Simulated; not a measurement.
# CdIn2, PBE0: a self-consistent calculation at fixed positions

Program: an electronic-structure code (development build), plane waves with its own PAW datasets. The cell is a known structure type with other elements put in, at an estimated volume. It was generated, and needn't be a real material.

## Input

Lengths are in Å, energies in eV and positions fractional. Keys for the starting density, mixing and convergence are left out.

```yaml
crystal:
  lattice:
    - [1.864978, 3.230236, 0.0]
    - [-1.864978, 3.230236, 0.0]
    - [0.0, 0.0, 6.028222]
  atoms:
    - { symbol: Cd, position: [0.0, 0.0, 0.0] }
    - { symbol: In, position: [0.3333, 0.3334, 0.2492] }
    - { symbol: In, position: [0.6667, 0.6666, 0.7508] }
kpoints:
  mp_grid: { grid: [4, 4, 2], shift: [0, 0, 0] }
magnetization:
  spin_polarized: false
scf:
  occupations: { method: fermi_dirac }
hamiltonian:
  pseudopotentials: { kind: paw }
  xc: pbe0
basis:
  ecutwfc: 420
```

## Result

The hybrid ran on the mesh above. Its free energy and density were then corrected to a 6×6×3 mesh, by adding the change that a PBE run showed between the two meshes.

- Free energy: -19457.3501 eV per cell, -6485.7834 eV per atom (its zero depends on the PAW datasets)
- Valence electrons: 46
- k-points at the start of the run: 14
- Spin: not polarised

Electrons near each atom are the smooth valence density's integral over a sphere (radii in Å: Cd 1.40, In 1.40). The spheres may overlap, only waves up to 11 Å⁻¹ are summed, and the values aren't ionic charges.

| Atom | Electrons |
|---|---|
| Cd 1 | 19.21 |
| In 2 | 11.53 |
| In 3 | 11.53 |

Long-wave Fourier components of the smooth valence density, as its integral over the cell times exp(-iG·r), in electrons:

| h k l | d, Å | Re | Im |
|---|---|---|---|
| 0 0 1 | 6.028 | 17.9 | 0.00 |
| 0 1 0 | 3.230 | 6.08 | 0.00 |
| 1 0 0 | 3.230 | 6.09 | 0.00 |
| 1 1 0 | 3.230 | 6.09 | 0.00 |
| 0 0 2 | 3.014 | -1.58 | 0.00 |
| 0 1 1 | 2.847 | 0.47 | 0.00 |
| 0 1 -1 | 2.847 | 25.3 | 0.00 |
| 1 0 1 | 2.847 | 0.47 | 0.00 |
| 1 0 -1 | 2.847 | 25.3 | 0.00 |
| 1 1 1 | 2.847 | 25.3 | 0.00 |
| 1 1 -1 | 2.847 | 0.47 | 0.00 |
| 0 1 2 | 2.204 | 15.5 | 0.00 |
| 0 1 -2 | 2.204 | 15.8 | 0.00 |
| 1 0 2 | 2.204 | 15.5 | 0.00 |

This state isn't known to be the ground state.
